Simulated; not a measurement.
# P8C4, PBE: a self-consistent calculation at fixed positions

Program: an electronic-structure code (development build), plane waves with its own PAW datasets. The cell is a known structure type with other elements put in, then strained and with its atoms displaced. It was generated, and needn't be a real material.

## Input

Lengths are in Å, energies in eV and positions fractional. Keys for the starting density, mixing and convergence are left out.

```yaml
crystal:
  lattice:
    - [4.784848, 0.000804, 0.012947]
    - [0.001011, 5.983623, -0.007119]
    - [0.014248, -0.006229, 5.249504]
  atoms:
    - { symbol: P, position: [0.230847, 0.132268, 0.092395] }
    - { symbol: P, position: [0.22926, 0.361591, 0.599674] }
    - { symbol: P, position: [0.757609, 0.38068, 0.927751] }
    - { symbol: P, position: [0.751918, 0.138442, 0.425341] }
    - { symbol: P, position: [0.767994, 0.875513, 0.915033] }
    - { symbol: P, position: [0.741796, 0.622257, 0.434885] }
    - { symbol: P, position: [0.248336, 0.619736, 0.083184] }
    - { symbol: P, position: [0.242321, 0.870636, 0.606729] }
    - { symbol: C, position: [0.988284, 0.382917, 0.272477] }
    - { symbol: C, position: [0.506634, 0.140273, 0.754116] }
    - { symbol: C, position: [0.995127, 0.626607, 0.745544] }
    - { symbol: C, position: [0.491085, 0.891967, 0.245697] }
kpoints:
  mp_grid: { grid: [4, 3, 4], shift: [0.5, 0.0, 0.5] }
magnetization:
  spin_polarized: false
scf:
  occupations: { method: fermi_dirac }
  lower_state_search: "off"
hamiltonian:
  pseudopotentials: { kind: paw }
  xc: pbe
basis:
  ecutwfc: 420
```

## Result

- Free energy: -7031.5916 eV per cell, -585.9660 eV per atom (its zero depends on the PAW datasets)
- Energy extrapolated to zero smearing: -7031.5070 eV per cell
- Valence electrons: 56
- k-points at the start of the run: 24
- Spin: not polarised

Electrons near each atom are the smooth valence density's integral over a sphere (radii in Å: P 1.39, C 1.06). The spheres may overlap, only waves up to 11 Å⁻¹ are summed, and the values aren't ionic charges.

| Atom | Electrons |
|---|---|
| P 1 | 4.53 |
| P 2 | 4.66 |
| P 3 | 4.59 |
| P 4 | 4.62 |
| P 5 | 4.51 |
| P 6 | 4.58 |
| P 7 | 4.46 |
| P 8 | 4.51 |
| C 9 | 3.86 |
| C 10 | 3.74 |
| C 11 | 3.89 |
| C 12 | 3.64 |

Long-wave Fourier components of the smooth valence density, as its integral over the cell times exp(-iG·r), in electrons:

| h k l | d, Å | Re | Im |
|---|---|---|---|
| 0 1 0 | 5.984 | -0.50 | -0.86 |
| 0 0 1 | 5.249 | -0.19 | 0.94 |
| 1 0 0 | 4.785 | 1.39 | 0.30 |
| 0 1 -1 | 3.951 | 0.78 | 0.46 |
| 0 1 1 | 3.942 | -0.10 | 0.26 |
| 1 1 0 | 3.738 | -7.30 | -0.31 |
| 1 -1 0 | 3.736 | -7.63 | -0.61 |
| 1 0 1 | 3.546 | -0.25 | -0.10 |
| 1 0 -1 | 3.527 | -0.28 | -0.74 |
| 1 -1 1 | 3.052 | 6.67 | 0.51 |
| 1 1 1 | 3.049 | -6.34 | 0.55 |
| 1 1 -1 | 3.041 | 6.98 | 0.49 |
| 1 -1 -1 | 3.036 | -5.81 | -0.64 |
| 0 2 0 | 2.992 | -0.22 | -0.01 |

This state isn't known to be the ground state.
